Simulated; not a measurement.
# Pt4Tb2, PBE: a self-consistent calculation at fixed positions

Program: an electronic-structure code (development build), plane waves with its own PAW datasets. The cell is a known structure type with other elements put in, then strained and with its atoms displaced. It was generated, and needn't be a real material.

## Input

Lengths are in Å, energies in eV and positions fractional. Keys for the starting density, mixing and convergence are left out.

```yaml
crystal:
  lattice:
    - [-0.023324, 3.961493, 3.929889]
    - [3.982686, -0.00904, 3.915605]
    - [3.941728, 3.906251, 0.031918]
  atoms:
    - { symbol: Pt, position: [0.636672, 0.634023, 0.607665] }
    - { symbol: Pt, position: [0.086009, 0.665708, 0.625684] }
    - { symbol: Pt, position: [0.627571, 0.61696, 0.127576] }
    - { symbol: Pt, position: [0.618337, 0.11989, 0.642953] }
    - { symbol: Tb, position: [0.004624, 0.999322, 0.01228] }
    - { symbol: Tb, position: [0.227421, 0.235801, 0.264538] }
kpoints:
  mp_grid: { grid: [4, 4, 4], shift: [0.5, 0.5, 0.0] }
magnetization:
  spin_polarized: false
scf:
  occupations: { method: fermi_dirac }
  lower_state_search: "off"
hamiltonian:
  pseudopotentials: { kind: paw }
  xc: pbe
basis:
  ecutwfc: 420
```

## Result

- Free energy: -69975.3396 eV per cell, -11662.5566 eV per atom (its zero depends on the PAW datasets)
- Energy extrapolated to zero smearing: -69974.4688 eV per cell
- Valence electrons: 110
- k-points at the start of the run: 32
- Spin: not polarised

Electrons near each atom are the smooth valence density's integral over a sphere (radii in Å: Pt 1.40, Tb 1.40). The spheres may overlap, only waves up to 11 Å⁻¹ are summed, and the values aren't ionic charges.

| Atom | Electrons |
|---|---|
| Pt 1 | 16.96 |
| Pt 2 | 17.00 |
| Pt 3 | 16.97 |
| Pt 4 | 16.98 |
| Tb 5 | 16.84 |
| Tb 6 | 16.84 |

Long-wave Fourier components of the smooth valence density, as the integral over the cell of the density times exp(-iG·r), in electrons:

| h k l | d, Å | Re | Im |
|---|---|---|---|
| 1 0 0 | 4.584 | -0.64 | 8.34 |
| 0 1 0 | 4.562 | -0.77 | 8.14 |
| 1 1 1 | 4.549 | -7.71 | -6.90 |
| 0 0 1 | 4.500 | -6.74 | 4.07 |
| 0 1 1 | 3.973 | -2.14 | -0.58 |
| 1 0 1 | 3.938 | -3.26 | -2.53 |
| 1 1 0 | 3.907 | -1.71 | -3.44 |
| 1 -1 0 | 2.820 | 23.3 | -5.67 |
| 1 2 1 | 2.792 | 21.1 | 0.28 |
| 2 1 1 | 2.790 | 21.6 | 0.34 |
| 1 0 -1 | 2.779 | 21.5 | 0.32 |
| 1 1 2 | 2.775 | 21.5 | -4.04 |
| 0 1 -1 | 2.757 | 21.1 | -3.40 |
| 0 2 1 | 2.401 | 23.7 | 16.3 |

This state isn't known to be the ground state. Spin polarisation was switched off, and a magnetic state may lie much lower.
